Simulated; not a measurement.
# Li2Mn4O8, PBE +U: a self-consistent calculation at fixed positions

Program: an electronic-structure code (development build), plane waves with its own PAW datasets. The cell matches entry 1514009 of the Crystallography Open Database, at 0.974 times its volume per atom.

## Input

Lengths are in Å, energies in eV and positions fractional. Keys for the starting density, mixing and convergence are left out.

```yaml
crystal:
  lattice:
    - [0.0, 4.06691007, 4.06691007]
    - [4.06691007, 0.0, 4.06691007]
    - [4.06691007, 4.06691007, 0.0]
  atoms:
    - { symbol: Li, position: [0.125, 0.125, 0.125] }
    - { symbol: Li, position: [0.875, 0.875, 0.875] }
    - { symbol: Mn, position: [0.5, 0.5, 0.5], spin: 5.85 }
    - { symbol: Mn, position: [0.0, 0.5, 0.5], spin: 5.85 }
    - { symbol: Mn, position: [0.5, 0.5, 0.0], spin: 5.85 }
    - { symbol: Mn, position: [0.5, 0.0, 0.5], spin: 5.85 }
    - { symbol: O, position: [0.2644, 0.2644, 0.2644] }
    - { symbol: O, position: [0.2932, 0.7356, 0.7356] }
    - { symbol: O, position: [0.2644, 0.2644, 0.7068] }
    - { symbol: O, position: [0.7356, 0.2932, 0.7356] }
    - { symbol: O, position: [0.7068, 0.2644, 0.2644] }
    - { symbol: O, position: [0.7356, 0.7356, 0.7356] }
    - { symbol: O, position: [0.2644, 0.7068, 0.2644] }
    - { symbol: O, position: [0.7356, 0.7356, 0.2932] }
kpoints:
  mp_grid: { grid: [4, 4, 4], shift: [0.0, 0.0, 0.0] }
magnetization:
  spin_polarized: true
scf:
  occupations: { method: fermi_dirac, width: 0.0154 }
hamiltonian:
  pseudopotentials: { kind: paw }
  xc: pbe
  hubbard:
    projectors: all-electron-ortho-atomic
    sites: [{ species: Mn, l: d, u: 2.32, j: 0.78 }]
basis:
  ecutwfc: 420
```

## Result

- Free energy: -20546.7177 eV per cell, -1467.6227 eV per atom (its zero depends on the PAW datasets)
- Energy extrapolated to zero smearing: -20546.7177 eV per cell
- Valence electrons: 114
- k-points at the start of the run: 36 (the crystal's symmetry wasn't imposed)
- Spin: collinear
- Total spin moment of the cell: about 10.0 μB

Electrons near each atom are the smooth valence density's integral over a sphere (radii in Å: Li 1.40, Mn 1.40, O 0.95). The spheres may overlap, only waves up to 11 Å⁻¹ are summed, and the values aren't ionic charges. The spin moments are the program's own, from other spheres that don't overlap.

| Atom | Electrons | Spin moment, μB |
|---|---|---|
| Li 1 | 3.56 | 0.01 |
| Li 2 | 3.56 | 0.01 |
| Mn 3 | 15.76 | 2.02 |
| Mn 4 | 15.76 | 2.02 |
| Mn 5 | 15.73 | 2.17 |
| Mn 6 | 15.76 | 2.02 |
| O 7 | 5.76 | 0.06 |
| O 8 | 5.76 | 0.05 |
| O 9 | 5.76 | 0.06 |
| O 10 | 5.76 | 0.06 |
| O 11 | 5.76 | 0.05 |
| O 12 | 5.76 | 0.06 |
| O 13 | 5.76 | 0.06 |
| O 14 | 5.76 | 0.06 |

Long-wave Fourier components of the smooth valence density, as its integral over the cell times exp(-iG·r), in electrons:

| h k l | d, Å | Re | Im |
|---|---|---|---|
| 0 0 1 | 4.696 | -27.5 | 0.00 |
| 0 1 0 | 4.696 | -27.4 | 0.00 |
| 1 0 0 | 4.696 | -27.4 | 0.00 |
| 1 1 1 | 4.696 | 27.4 | 0.00 |
| 0 1 -1 | 2.876 | 4.83 | 0.00 |
| 1 0 -1 | 2.876 | 4.83 | 0.00 |
| 1 1 2 | 2.876 | -4.83 | 0.00 |
| 1 2 1 | 2.876 | -4.77 | 0.00 |
| 1 -1 0 | 2.876 | 4.77 | 0.00 |
| 2 1 1 | 2.876 | -4.77 | 0.00 |
| 0 1 2 | 2.452 | -18.9 | 0.00 |
| 0 2 1 | 2.452 | -18.9 | 0.00 |
| 1 0 2 | 2.452 | -18.9 | 0.00 |
| 1 1 -1 | 2.452 | 18.9 | 0.00 |

This state isn't known to be the ground state.
